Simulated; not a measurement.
# ScN, r2SCAN: a self-consistent calculation at fixed positions

Program: an electronic-structure code (development build), plane waves with its own PAW datasets. The cell is a crystal's, with a point defect. It was generated, and needn't be a real material.

## Input

Lengths are in Å, energies in eV and positions fractional. Keys for the starting density, mixing and convergence are left out.

```yaml
crystal:
  lattice:
    - [-0.041701, 2.325353, 2.322398]
    - [2.305209, -0.018813, 2.29951]
    - [2.290126, 2.287382, -0.003731]
  atoms:
    - { symbol: Sc, position: [0.506706, 0.461418, 0.563444] }
    - { symbol: "N", position: [0.013513, 0.053307, 0.933092] }
kpoints:
  mp_grid: { grid: [7, 7, 7], shift: [0.0, 0.5, 0.0] }
magnetization:
  spin_polarized: false
scf:
  occupations: { method: fermi_dirac }
  lower_state_search: "off"
hamiltonian:
  pseudopotentials: { kind: paw }
  xc: r2scan
basis:
  ecutwfc: 500
```

## Result

- Free energy: -2529.4540 eV per cell, -1264.7270 eV per atom (its zero depends on the PAW datasets)
- Energy extrapolated to zero smearing: -2529.4540 eV per cell
- Valence electrons: 16
- k-points at the start of the run: 172
- Spin: not polarised

Electrons near each atom are the smooth valence density's integral over a sphere (radii in Å: Sc 1.40, N 1.02). The spheres may overlap, only waves up to 11 Å⁻¹ are summed, and the values aren't ionic charges.

| Atom | Electrons |
|---|---|
| Sc 1 | 9.88 |
| N 2 | 4.93 |

Long-wave Fourier components of the smooth valence density, as its integral over the cell times exp(-iG·r), in electrons:

| h k l | d, Å | Re | Im |
|---|---|---|---|
| 1 0 0 | 2.713 | -2.54 | -0.03 |
| 0 1 0 | 2.678 | -2.54 | -2.44 |
| 0 0 1 | 2.655 | -2.35 | 3.52 |
| 1 1 1 | 2.649 | -2.39 | 1.12 |
| 0 1 1 | 2.318 | 7.54 | -0.53 |
| 1 0 1 | 2.315 | 6.94 | -1.17 |
| 1 1 0 | 2.313 | 7.22 | -0.14 |
| 1 -1 0 | 1.658 | 4.11 | -0.48 |
| 1 0 -1 | 1.647 | 3.88 | 0.37 |
| 2 1 1 | 1.643 | 4.07 | -0.79 |
| 0 1 -1 | 1.630 | 3.20 | 0.82 |
| 1 2 1 | 1.628 | 4.04 | -0.30 |
| 1 1 2 | 1.618 | 3.46 | -1.06 |
| 1 -1 -1 | 1.412 | -1.24 | -0.37 |

This state isn't known to be the ground state.
